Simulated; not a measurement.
# Ba2CaTeO6, a composed functional: a self-consistent calculation at fixed positions

Program: an electronic-structure code (development build), plane waves with its own PAW datasets. The cell is a slab in vacuum. It was generated, and needn't be a real material.

## Input

Lengths are in Å, energies in eV and positions fractional. Keys for the starting density, mixing and convergence are left out.

```yaml
crystal:
  lattice:
    - [5.962134, 0.0, 0.0]
    - [-2.953593, -9.638079, 0.0]
    - [0.0, 0.0, 19.04112497]
  atoms:
    - { symbol: Ba, position: [0.209631, 0.321244, 0.45348589] }
    - { symbol: Ba, position: [0.558715, 0.038554, 0.52323683] }
    - { symbol: Ca, position: [0.754119, 0.406374, 0.5535978] }
    - { symbol: Te, position: [0.383704, 0.687349, 0.48621183] }
    - { symbol: O, position: [0.085256, 0.052271, 0.52859866] }
    - { symbol: O, position: [0.548359, 0.552241, 0.51958006] }
    - { symbol: O, position: [0.720798, 0.319845, 0.4464022] }
    - { symbol: O, position: [0.221053, 0.810025, 0.45872838] }
    - { symbol: O, position: [0.097173, 0.549482, 0.5203505] }
    - { symbol: O, position: [0.686516, 0.806217, 0.45779297] }
kpoints:
  mp_grid: { grid: [3, 2, 1], shift: [0.5, 0.0, 0.0] }
magnetization:
  spin_polarized: false
scf:
  occupations: { method: gaussian, width: 0.1078 }
  lower_state_search: "off"
hamiltonian:
  pseudopotentials: { kind: paw }
  xc: { exchange: { b88: 0.89, rpw86: 0.11 }, correlation: lyp }
efield:
  axis: 3
  dipole_correction: true
basis:
  ecutwfc: 420
```

## Result

- Free energy: -24185.1744 eV per cell, -2418.5174 eV per atom (its zero depends on the PAW datasets)
- Energy extrapolated to zero smearing: -24185.1697 eV per cell
- Valence electrons: 82
- k-points at the start of the run: 4
- Spin: not polarised

Electrons near each atom are the smooth valence density's integral over a sphere (radii in Å: Ba 1.40, Ca 1.40, Te 1.40, O 0.95). The spheres may overlap, only waves up to 11 Å⁻¹ are summed, and the values aren't ionic charges.

| Atom | Electrons |
|---|---|
| Ba 1 | 7.31 |
| Ba 2 | 7.30 |
| Ca 3 | 8.63 |
| Te 4 | 14.71 |
| O 5 | 5.37 |
| O 6 | 5.60 |
| O 7 | 5.49 |
| O 8 | 5.58 |
| O 9 | 5.63 |
| O 10 | 5.51 |

Long-wave Fourier components of the smooth valence density, as its integral over the cell times exp(-iG·r), in electrons:

| h k l | d, Å | Re | Im |
|---|---|---|---|
| 0 0 1 | 19.041 | -78.7 | -2.17 |
| 0 1 0 | 9.638 | -12.4 | 6.42 |
| 0 0 2 | 9.521 | 69.6 | 3.91 |
| 0 1 1 | 8.599 | 13.7 | -7.31 |
| 0 1 -1 | 8.599 | 9.97 | -6.53 |
| 0 1 2 | 6.773 | -14.0 | 9.05 |
| 0 1 -2 | 6.773 | -6.59 | 7.46 |
| 0 0 3 | 6.347 | -56.5 | -4.90 |
| 1 0 0 | 5.700 | -11.9 | -3.93 |
| 1 -1 0 | 5.691 | -9.70 | 8.94 |
| 1 0 1 | 5.461 | 8.98 | 5.36 |
| 1 0 -1 | 5.461 | 14.4 | 3.14 |
| 1 -1 1 | 5.453 | 12.5 | -9.62 |
| 1 -1 -1 | 5.453 | 6.01 | -8.48 |

This state isn't known to be the ground state.
